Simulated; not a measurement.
# SCs, PBE: a self-consistent calculation at fixed positions

Program: an electronic-structure code (development build), plane waves with its own PAW datasets. The system is an isolated atom, molecule or cluster in a periodic box.

## Input

Lengths are in Å, energies in eV and positions fractional. Keys for the starting density, mixing and convergence are left out.

```yaml
crystal:
  lattice:
    - [7.288383, 0.0, 0.0]
    - [0.0, 8.65841, 0.0]
    - [0.0, 0.0, 11.9118]
  atoms:
    - { symbol: S, position: [0.023911, 0.795474, 0.197465] }
    - { symbol: Cs, position: [0.839525, 0.507797, 0.52538] }
kpoints:
  mp_grid: { grid: [1, 1, 1], shift: [0.0, 0.0, 0.0] }
magnetization:
  spin_polarized: false
scf:
  occupations: { method: fermi_dirac }
  lower_state_search: "off"
hamiltonian:
  pseudopotentials: { kind: paw }
  xc: pbe
basis:
  ecutwfc: 420
```

## Result

- Free energy: -6570.7338 eV per cell, -3285.3669 eV per atom (its zero depends on the PAW datasets)
- Energy extrapolated to zero smearing: -6570.5873 eV per cell
- Valence electrons: 15
- k-points at the start of the run: 1
- Spin: not polarised

Electrons near each atom are the smooth valence density's integral over a sphere (radii in Å: S 1.32, Cs 1.40). The spheres may overlap, only waves up to 11 Å⁻¹ are summed, and the values aren't ionic charges.

| Atom | Electrons |
|---|---|
| S 1 | 4.90 |
| Cs 2 | 6.65 |

Long-wave Fourier components of the smooth valence density, as its integral over the cell times exp(-iG·r), in electrons:

| h k l | d, Å | Re | Im |
|---|---|---|---|
| 0 0 1 | 11.912 | -5.66 | -4.73 |
| 0 1 0 | 8.658 | -5.62 | 6.06 |
| 1 0 0 | 7.288 | 9.26 | 4.99 |
| 0 1 1 | 7.004 | 12.2 | -1.21 |
| 0 1 -1 | 7.004 | 2.20 | 3.87 |
| 1 0 1 | 6.217 | -3.39 | -10.0 |
| 1 0 -1 | 6.217 | -0.15 | -1.25 |
| 0 0 2 | 5.956 | 1.96 | -5.07 |
| 1 1 0 | 5.576 | -1.44 | -0.47 |
| 1 -1 0 | 5.576 | -2.35 | -10.3 |
| 1 1 1 | 5.050 | 8.66 | 3.63 |
| 1 1 -1 | 5.050 | -0.92 | 8.32 |
| 1 -1 1 | 5.050 | -0.58 | 2.44 |
| 1 -1 -1 | 5.050 | 6.57 | 4.54 |

This state isn't known to be the ground state.
